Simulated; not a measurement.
# Mo2Ag2Se2F2, BLYP: a self-consistent calculation at fixed positions

Program: an electronic-structure code (development build), plane waves with its own PAW datasets. The cell is disordered. It was generated, and needn't be a real material.

## Input

Lengths are in Å, energies in eV and positions fractional. Keys for the starting density, mixing and convergence are left out.

```yaml
crystal:
  lattice:
    - [5.016329, -0.276382, -0.003194]
    - [-0.368225, 5.341845, -0.808048]
    - [1.151427, -0.725466, 4.960829]
  atoms:
    - { symbol: Mo, position: [0.607524, 0.155825, 0.090168] }
    - { symbol: Mo, position: [0.116662, 0.88223, 0.901585] }
    - { symbol: Ag, position: [0.123177, 0.312478, 0.651655] }
    - { symbol: Ag, position: [0.70613, 0.721001, 0.569158] }
    - { symbol: Se, position: [0.616642, 0.649726, 0.066841] }
    - { symbol: Se, position: [0.13836, 0.468999, 0.189687] }
    - { symbol: F, position: [0.412009, 0.98961, 0.525238] }
    - { symbol: F, position: [0.80163, 0.080247, 0.422616] }
kpoints:
  mp_grid: { grid: [4, 4, 4], shift: [0.5, 0.0, 0.0] }
magnetization:
  spin_polarized: false
scf:
  occupations: { method: fermi_dirac }
  lower_state_search: "off"
hamiltonian:
  pseudopotentials: { kind: paw }
  xc: blyp
basis:
  ecutwfc: 420
```

## Result

- Free energy: -37724.3784 eV per cell, -4715.5473 eV per atom (its zero depends on the PAW datasets)
- Energy extrapolated to zero smearing: -37724.2623 eV per cell
- Valence electrons: 112
- k-points at the start of the run: 32
- Spin: not polarised

Electrons near each atom are the smooth valence density's integral over a sphere (radii in Å: Mo 1.40, Ag 1.40, Se 1.40, F 0.96). The spheres may overlap, only waves up to 11 Å⁻¹ are summed, and the values aren't ionic charges.

| Atom | Electrons |
|---|---|
| Mo 1 | 12.36 |
| Mo 2 | 12.35 |
| Ag 3 | 18.10 |
| Ag 4 | 18.17 |
| Se 5 | 15.21 |
| Se 6 | 15.05 |
| F 7 | 6.71 |
| F 8 | 6.72 |

Long-wave Fourier components of the smooth valence density, as its integral over the cell times exp(-iG·r), in electrons:

| h k l | d, Å | Re | Im |
|---|---|---|---|
| 0 1 0 | 5.160 | -4.31 | 5.01 |
| 1 0 0 | 4.880 | 2.05 | 5.21 |
| 0 0 1 | 4.806 | -0.36 | 0.29 |
| 0 1 -1 | 4.142 | -3.00 | -4.71 |
| 1 0 1 | 3.841 | 1.90 | 4.70 |
| 1 -1 0 | 3.652 | 11.4 | 18.9 |
| 1 -1 1 | 3.575 | -1.30 | 1.08 |
| 1 1 0 | 3.448 | -26.5 | -6.62 |
| 1 0 -1 | 3.119 | -10.2 | -12.4 |
| 0 1 1 | 3.110 | -8.00 | 11.0 |
| 1 1 -1 | 2.859 | 5.64 | 10.8 |
| 1 1 1 | 2.748 | 32.3 | 1.99 |
| 0 2 -1 | 2.596 | 20.2 | 12.0 |
| 0 2 0 | 2.580 | -6.37 | -4.74 |

This state isn't known to be the ground state.
